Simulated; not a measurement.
# Sb2, a composed functional: a self-consistent calculation at fixed positions

Program: an electronic-structure code (development build), plane waves with its own PAW datasets. The cell matches entry 9013011 of the Crystallography Open Database, at 0.987 times its volume per atom.

## Input

Lengths are in Å, energies in eV and positions fractional. Keys for the starting density, mixing and convergence are left out.

```yaml
crystal:
  lattice:
    - [3.31495351, 0.0, 0.0]
    - [-1.65747675, 2.87082938, 0.0]
    - [0.0, 0.0, 5.20636842]
  atoms:
    - { symbol: Sb, position: [0.33333, 0.66667, 0.25] }
    - { symbol: Sb, position: [0.66666, 0.33333, 0.75] }
kpoints:
  mp_grid: { grid: [4, 4, 2], shift: [0, 0, 0] }
magnetization:
  spin_polarized: false
scf:
  occupations: { method: fermi_dirac }
hamiltonian:
  pseudopotentials: { kind: paw }
  xc:
    exchange: pbe
    correlation: pbe
    exx: { coeff: 0.38, omega: 0.265 }
basis:
  ecutwfc: 420
```

## Result

The hybrid ran on the mesh above. Its free energy and density were then corrected to a 6×6×4 mesh, by adding the change that a PBE run showed between the two meshes.

- Free energy: -12981.2196 eV per cell, -6490.6098 eV per atom (its zero depends on the PAW datasets)
- Valence electrons: 30
- k-points at the start of the run: 8
- Spin: not polarised

Electrons near each atom are the smooth valence density's integral over a sphere (radii in Å: Sb 1.40). The spheres may overlap, only waves up to 11 Å⁻¹ are summed, and the values aren't ionic charges.

| Atom | Electrons |
|---|---|
| Sb 1 | 12.97 |
| Sb 2 | 12.97 |

Long-wave Fourier components of the smooth valence density, as its integral over the cell times exp(-iG·r), in electrons:

| h k l | d, Å | Re | Im |
|---|---|---|---|
| 0 1 0 | 2.871 | -8.46 | 0.00 |
| 1 -1 0 | 2.871 | -8.46 | 0.00 |
| 1 0 0 | 2.871 | -8.46 | 0.00 |
| 0 0 2 | 2.603 | -15.6 | 0.00 |
| 0 1 1 | 2.514 | 13.0 | 0.00 |
| 0 1 -1 | 2.514 | -13.0 | 0.00 |
| 1 -1 1 | 2.514 | 13.0 | 0.00 |
| 1 -1 -1 | 2.514 | -13.0 | 0.00 |
| 1 0 1 | 2.514 | -13.0 | 0.00 |
| 1 0 -1 | 2.514 | 13.0 | 0.00 |
| 0 1 2 | 1.928 | 5.60 | 0.00 |
| 0 1 -2 | 1.928 | 5.60 | 0.00 |
| 1 0 2 | 1.928 | 5.60 | 0.00 |
| 1 0 -2 | 1.928 | 5.60 | 0.00 |

This state isn't known to be the ground state.
